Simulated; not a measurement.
# Mn4Sc2, a composed functional: a self-consistent calculation at fixed positions

Program: an electronic-structure code (development build), plane waves with its own PAW datasets. The cell is a known structure type with other elements put in, at an estimated volume. It was generated, and needn't be a real material.

## Input

Lengths are in Å, energies in eV and positions fractional. Keys for the starting density, mixing and convergence are left out.

```yaml
crystal:
  lattice:
    - [0.0, 3.643495, 3.643495]
    - [3.643495, 0.0, 3.643495]
    - [3.643495, 3.643495, 0.0]
  atoms:
    - { symbol: Mn, position: [0.625, 0.625, 0.625], spin: 4.5 }
    - { symbol: Mn, position: [0.125, 0.625, 0.625], spin: -4.5 }
    - { symbol: Mn, position: [0.625, 0.625, 0.125], spin: 4.5 }
    - { symbol: Mn, position: [0.625, 0.125, 0.625], spin: -4.5 }
    - { symbol: Sc, position: [0.0, 0.0, 0.0], spin: 0.0 }
    - { symbol: Sc, position: [0.25, 0.25, 0.25], spin: 0.0 }
kpoints:
  mp_grid: { grid: [3, 3, 3], shift: [0, 0, 0] }
magnetization:
  spin_polarized: true
scf:
  occupations: { method: fermi_dirac }
hamiltonian:
  pseudopotentials: { kind: paw }
  xc: { preset: r2scan0, exx: 0.11 }
basis:
  ecutwfc: 500
```

## Result

The hybrid ran on the mesh above. Its free energy and density were then corrected to a 4×4×4 mesh, by adding the change that an r2SCAN run showed between the two meshes.

- Free energy: -19893.6948 eV per cell, -3315.6158 eV per atom (its zero depends on the PAW datasets)
- Valence electrons: 82
- k-points at the start of the run: 8
- Spin: collinear
- Total spin moment of the cell: about 0.0 μB

Electrons near each atom are the smooth valence density's integral over a sphere (radii in Å: Mn 1.40, Sc 1.40). The spheres may overlap, only waves up to 11 Å⁻¹ are summed, and the values aren't ionic charges. The spin moments are the program's own, from other spheres that don't overlap.

| Atom | Electrons | Spin moment, μB |
|---|---|---|
| Mn 1 | 14.52 | 3.65 |
| Mn 2 | 14.52 | -3.65 |
| Mn 3 | 14.52 | 3.65 |
| Mn 4 | 14.52 | -3.65 |
| Sc 5 | 9.57 | 0.00 |
| Sc 6 | 9.57 | 0.00 |

Long-wave Fourier components of the smooth valence density, as the integral over the cell of the density times exp(-iG·r), in electrons:

| h k l | d, Å | Re | Im |
|---|---|---|---|
| 0 1 0 | 4.207 | -9.31 | 9.31 |
| 1 0 0 | 4.207 | -9.31 | 9.31 |
| 1 1 1 | 4.207 | -9.31 | -9.31 |
| 0 0 1 | 4.207 | -9.31 | 9.31 |
| 1 -1 0 | 2.576 | 10.9 | 0.00 |
| 1 2 1 | 2.576 | 10.9 | 0.00 |
| 2 1 1 | 2.576 | 10.9 | 0.00 |
| 0 1 -1 | 2.576 | 10.9 | 0.00 |
| 1 0 -1 | 2.576 | 10.9 | 0.00 |
| 1 1 2 | 2.576 | 10.9 | 0.00 |
| 0 2 1 | 2.197 | 16.1 | 16.1 |
| 1 1 -1 | 2.197 | 16.1 | -16.1 |
| 1 2 0 | 2.197 | 16.1 | 16.1 |
| 1 -1 1 | 2.197 | 16.1 | -16.1 |

This state isn't known to be the ground state. The atoms' spin moments are those before the correction to the finer mesh.
